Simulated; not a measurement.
# FV2, PBE +U with spin-orbit coupling: a self-consistent calculation at fixed positions

Program: an electronic-structure code (development build), plane waves with its own PAW datasets. The cell is a known structure type with other elements put in, at an estimated volume. It was generated, and needn't be a real material.

## Input

Lengths are in Å, energies in eV and positions fractional. Keys for the starting density, mixing and convergence are left out.

```yaml
crystal:
  lattice:
    - [0.0, 2.445403, 2.445403]
    - [2.445403, 0.0, 2.445403]
    - [2.445403, 2.445403, 0.0]
  atoms:
    - { symbol: F, position: [0.0, 0.0, 0.0] }
    - { symbol: V, position: [0.25, 0.25, 0.25], spin: 2, spin_axis: [0.0, 0.70711, 0.70711] }
    - { symbol: V, position: [0.75, 0.75, 0.75], spin: 2, spin_axis: [0.0, 0.70711, 0.70711] }
kpoints:
  mp_grid: { grid: [6, 6, 6], shift: [0.0, 0.0, 0.0] }
magnetization:
  noncollinear: true
  spin_orbit: true
scf:
  occupations: { method: fermi_dirac, width: 0.0116 }
hamiltonian:
  pseudopotentials: { kind: paw_fr }
  xc: pbe
  hubbard:
    projectors: all-electron-ortho-atomic
    sites: [{ species: V, l: d, u_eff: 4.89 }]
basis:
  ecutwfc: 420
```

## Result

- Free energy: -6620.6177 eV per cell, -2206.8726 eV per atom (its zero depends on the PAW datasets)
- Energy extrapolated to zero smearing: -6620.6176 eV per cell
- Valence electrons: 33
- k-points at the start of the run: 216 (the crystal's symmetry wasn't imposed)
- Spin: spinor wavefunctions
- Total spin moment of the cell: about (0.0, 0.0, 0.0) μB

Electrons near each atom are the smooth valence density's integral over a sphere (radii in Å: F 0.96, V 1.40). The spheres may overlap, only waves up to 11 Å⁻¹ are summed, and the values aren't ionic charges. The spin moments are the program's own, under a smooth weight round each atom that overlaps its neighbours', so an atom can show some of a neighbour's spin and they needn't add up to the total.

| Atom | Electrons | Spin moment (x, y, z), μB |
|---|---|---|
| F 1 | 6.93 | 0.00, 0.00, 0.00 |
| V 2 | 12.97 | 0.40, -1.71, 1.70 |
| V 3 | 12.97 | -0.40, 1.70, -1.71 |

Eigenvalues of the Hubbard occupation matrices (spin and orbital together):

- V 2 3d: 0.07 0.09 0.09 0.09 0.09 0.14 0.88 0.89 0.91 0.93
- V 3 3d: 0.07 0.09 0.09 0.09 0.09 0.14 0.88 0.89 0.91 0.93

Long-wave Fourier components of the smooth valence density, as its integral over the cell times exp(-iG·r), in electrons:

| h k l | d, Å | Re | Im |
|---|---|---|---|
| 0 0 1 | 2.824 | 5.06 | 0.00 |
| 0 1 0 | 2.824 | 5.06 | 0.00 |
| 1 0 0 | 2.824 | 5.06 | 0.00 |
| 1 1 1 | 2.824 | 5.06 | 0.00 |
| 0 1 1 | 2.445 | -9.85 | 0.00 |
| 1 0 1 | 2.445 | -9.70 | 0.00 |
| 1 1 0 | 2.445 | -9.70 | 0.00 |
| 0 1 -1 | 1.729 | 13.1 | 0.00 |
| 1 0 -1 | 1.729 | 13.1 | 0.00 |
| 1 1 2 | 1.729 | 13.1 | 0.00 |
| 1 2 1 | 1.729 | 13.1 | 0.00 |
| 1 -1 0 | 1.729 | 13.1 | 0.00 |
| 2 1 1 | 1.729 | 13.1 | 0.00 |
| 0 1 2 | 1.475 | 2.63 | 0.00 |

A later search on this cell and these settings reached a state 1.3 meV per atom lower, so the state above isn't the ground state.
